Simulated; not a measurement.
# Ir3LaSn2, PBEsol: a self-consistent calculation at fixed positions

Program: an electronic-structure code (development build), plane waves with its own PAW datasets. The cell is a known structure type with other elements put in, then strained and with its atoms displaced. It was generated, and needn't be a real material.

## Input

Lengths are in Å, energies in eV and positions fractional. Keys for the starting density, mixing and convergence are left out.

```yaml
crystal:
  lattice:
    - [5.686315, 0.32036, 0.081644]
    - [-2.565718, 5.079941, -0.094264]
    - [0.057069, -0.043135, 4.256275]
  atoms:
    - { symbol: Ir, position: [0.455192, 0.90618, 0.54896], spin: 1, spin_axis: [0.53468, 0.77096, 0.34603] }
    - { symbol: Ir, position: [0.501444, 0.502346, 0.447272], spin: 1, spin_axis: [-0.79721, 0.59908, -0.07458] }
    - { symbol: Ir, position: [0.977393, 0.511836, 0.565455], spin: 1, spin_axis: [0.17324, 0.80441, -0.56825] }
    - { symbol: La, position: [0.033598, 0.039158, 0.875813] }
    - { symbol: Sn, position: [0.37188, 0.60117, 0.981755] }
    - { symbol: Sn, position: [0.699519, 0.350902, 0.041603] }
kpoints:
  mp_grid: { grid: [4, 4, 4], shift: [0.5, 0.5, 0.5] }
magnetization:
  noncollinear: true
  spin_orbit: false
scf:
  occupations: { method: cold, width: 0.2527 }
hamiltonian:
  pseudopotentials: { kind: paw }
  xc: pbesol
basis:
  ecutwfc: 420
```

## Result

- Free energy: -53456.3872 eV per cell, -8909.3979 eV per atom (its zero depends on the PAW datasets)
- Energy extrapolated to zero smearing: -53456.3868 eV per cell
- Valence electrons: 90
- k-points at the start of the run: 64
- Spin: spinor wavefunctions, with every site's spin moment under 0.01 μB

Electrons near each atom are the smooth valence density's integral over a sphere (radii in Å: Ir 1.40, La 1.40, Sn 1.40). The spheres may overlap, only waves up to 11 Å⁻¹ are summed, and the values aren't ionic charges.

| Atom | Electrons |
|---|---|
| Ir 1 | 16.05 |
| Ir 2 | 16.54 |
| Ir 3 | 16.03 |
| La 4 | 8.22 |
| Sn 5 | 12.97 |
| Sn 6 | 12.72 |

Long-wave Fourier components of the smooth valence density, as its integral over the cell times exp(-iG·r), in electrons:

| h k l | d, Å | Re | Im |
|---|---|---|---|
| 1 0 0 | 5.220 | -17.8 | -0.79 |
| 0 1 0 | 5.215 | -25.1 | 4.84 |
| 1 -1 0 | 4.761 | -10.6 | 3.44 |
| 0 0 1 | 4.254 | -11.6 | 7.93 |
| 0 1 -1 | 3.334 | 6.55 | -15.0 |
| 1 0 1 | 3.324 | 8.83 | 10.5 |
| 1 0 -1 | 3.272 | 0.90 | -5.47 |
| 0 1 1 | 3.260 | -1.11 | -3.40 |
| 1 -1 1 | 3.229 | 5.54 | -5.46 |
| 1 1 0 | 3.119 | 13.3 | -12.0 |
| 1 -1 -1 | 3.118 | 11.0 | 6.91 |
| 2 -1 0 | 2.830 | 6.72 | -12.6 |
| 1 -2 0 | 2.828 | 8.45 | 4.16 |
| 2 0 0 | 2.610 | 20.6 | 8.57 |

This state isn't known to be the ground state.
